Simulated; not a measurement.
# PtK2Cl6, revPBE: a self-consistent calculation at fixed positions

Program: an electronic-structure code (development build), plane waves with its own PAW datasets. The cell matches entry 1010636 of the Crystallography Open Database, at 1.016 times its volume per atom.

## Input

Lengths are in Å, energies in eV and positions fractional. Keys for the starting density, mixing and convergence are left out.

```yaml
crystal:
  lattice:
    - [0.0, 4.84537147, 4.84537147]
    - [4.84537147, 0.0, 4.84537147]
    - [4.84537147, 4.84537147, 0.0]
  atoms:
    - { symbol: Pt, position: [0.0, 0.0, 0.0] }
    - { symbol: K, position: [0.25, 0.25, 0.25] }
    - { symbol: K, position: [0.75, 0.75, 0.75] }
    - { symbol: Cl, position: [0.7437, 0.2563, 0.2563] }
    - { symbol: Cl, position: [0.2563, 0.7437, 0.2563] }
    - { symbol: Cl, position: [0.2563, 0.7437, 0.7437] }
    - { symbol: Cl, position: [0.7437, 0.2563, 0.7437] }
    - { symbol: Cl, position: [0.2563, 0.2563, 0.7437] }
    - { symbol: Cl, position: [0.7437, 0.7437, 0.2563] }
kpoints:
  mp_grid: { grid: [3, 3, 3], shift: [0.0, 0.0, 0.0] }
magnetization:
  spin_polarized: false
scf:
  occupations: { method: fermi_dirac }
  lower_state_search: "off"
hamiltonian:
  pseudopotentials: { kind: paw }
  xc: revpbe
basis:
  ecutwfc: 420
```

## Result

- Free energy: -22117.6125 eV per cell, -2457.5125 eV per atom (its zero depends on the PAW datasets)
- Energy extrapolated to zero smearing: -22117.6104 eV per cell
- Valence electrons: 78
- k-points at the start of the run: 4
- Spin: not polarised

Electrons near each atom are the smooth valence density's integral over a sphere (radii in Å: Pt 1.40, K 1.40, Cl 1.28). The spheres may overlap, only waves up to 11 Å⁻¹ are summed, and the values aren't ionic charges.

| Atom | Electrons |
|---|---|
| Pt 1 | 16.69 |
| K 2 | 7.81 |
| K 3 | 7.81 |
| Cl 4 | 6.16 |
| Cl 5 | 6.16 |
| Cl 6 | 6.16 |
| Cl 7 | 6.16 |
| Cl 8 | 6.16 |
| Cl 9 | 6.16 |

Long-wave Fourier components of the smooth valence density, as its integral over the cell times exp(-iG·r), in electrons:

| h k l | d, Å | Re | Im |
|---|---|---|---|
| 0 0 1 | 5.595 | 13.9 | 0.00 |
| 0 1 0 | 5.595 | 13.9 | 0.00 |
| 1 0 0 | 5.595 | 13.9 | 0.00 |
| 1 1 1 | 5.595 | 13.9 | 0.00 |
| 0 1 1 | 4.845 | 11.4 | 0.00 |
| 1 0 1 | 4.845 | 11.4 | 0.00 |
| 1 1 0 | 4.845 | 11.4 | 0.00 |
| 0 1 -1 | 3.426 | 14.7 | 0.00 |
| 1 0 -1 | 3.426 | 14.7 | 0.00 |
| 1 1 2 | 3.426 | 14.7 | 0.00 |
| 1 2 1 | 3.426 | 14.7 | 0.00 |
| 1 -1 0 | 3.426 | 14.7 | 0.00 |
| 2 1 1 | 3.426 | 14.7 | 0.00 |
| 0 1 2 | 2.922 | 10.8 | 0.00 |

This state isn't known to be the ground state.
